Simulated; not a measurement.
# O6Sr2CuTe, a composed functional +U: a self-consistent calculation at fixed positions

Program: an electronic-structure code (development build), plane waves with its own PAW datasets. The cell matches entry 1521260 of the Crystallography Open Database, at 1.005 times its volume per atom.

## Input

Lengths are in Å, energies in eV and positions fractional. Keys for the starting density, mixing and convergence are left out.

```yaml
crystal:
  lattice:
    - [-2.72024354, 2.72024354, 4.24075088]
    - [2.72024354, -2.72024354, 4.24075088]
    - [2.72024354, 2.72024354, -4.24075088]
  atoms:
    - { symbol: O, position: [0.206, 0.297, 0.503] }
    - { symbol: O, position: [0.297, 0.794, 0.091] }
    - { symbol: O, position: [0.794, 0.703, 0.497] }
    - { symbol: O, position: [0.703, 0.206, 0.909] }
    - { symbol: O, position: [0.28, 0.28, 0.0] }
    - { symbol: O, position: [0.72, 0.72, 0.0] }
    - { symbol: Sr, position: [0.75, 0.25, 0.5] }
    - { symbol: Sr, position: [0.25, 0.75, 0.5] }
    - { symbol: Cu, position: [0.0, 0.0, 0.0] }
    - { symbol: Te, position: [0.5, 0.5, 0.0] }
kpoints:
  mp_grid: { grid: [4, 4, 5], shift: [0.5, 0.5, 0.0] }
magnetization:
  spin_polarized: false
scf:
  occupations: { method: fermi_dirac }
  lower_state_search: "off"
hamiltonian:
  pseudopotentials: { kind: paw }
  xc:
    exchange: { pbe: { weight: 1.0, kappa: 0.539, mu: 0.2173 } }
    correlation: pbe
  hubbard:
    projectors: all-electron-ortho-atomic
    sites: [{ species: Cu, l: d, u_eff: 5.02 }]
basis:
  ecutwfc: 420
```

## Result

- Free energy: -24060.2272 eV per cell, -2406.0227 eV per atom (its zero depends on the PAW datasets)
- Energy extrapolated to zero smearing: -24060.1758 eV per cell
- Valence electrons: 91
- k-points at the start of the run: 40
- Spin: not polarised

Electrons near each atom are the smooth valence density's integral over a sphere (radii in Å: O 0.95, Sr 1.40, Cu 1.40, Te 1.40). The spheres may overlap, only waves up to 11 Å⁻¹ are summed, and the values aren't ionic charges.

| Atom | Electrons |
|---|---|
| O 1 | 5.73 |
| O 2 | 5.73 |
| O 3 | 5.73 |
| O 4 | 5.73 |
| O 5 | 5.76 |
| O 6 | 5.76 |
| Sr 7 | 8.03 |
| Sr 8 | 8.03 |
| Cu 9 | 18.96 |
| Te 10 | 15.52 |

Eigenvalues of the Hubbard occupation matrices (for one spin):

- Cu 9 3d: 0.77 0.98 0.99 1.00 1.00

Long-wave Fourier components of the smooth valence density, as its integral over the cell times exp(-iG·r), in electrons:

| h k l | d, Å | Re | Im |
|---|---|---|---|
| 0 1 0 | 4.579 | 2.40 | 0.00 |
| 0 1 -1 | 4.579 | 2.40 | 0.00 |
| 1 0 0 | 4.579 | 2.40 | 0.00 |
| 1 0 -1 | 4.579 | 2.40 | 0.00 |
| 1 1 -1 | 4.241 | 26.2 | 0.00 |
| 0 0 1 | 3.847 | 23.4 | 0.00 |
| 1 -1 0 | 3.847 | 23.4 | 0.00 |
| 0 2 -1 | 2.849 | 22.0 | 0.00 |
| 1 1 0 | 2.849 | 22.0 | 0.00 |
| 1 1 -2 | 2.849 | 22.0 | 0.00 |
| 2 0 -1 | 2.849 | 22.0 | 0.00 |
| 1 -1 1 | 2.720 | 24.8 | 0.00 |
| 1 -1 -1 | 2.720 | 24.8 | 0.00 |
| 2 1 -2 | 2.509 | 9.55 | 0.00 |

This state isn't known to be the ground state.
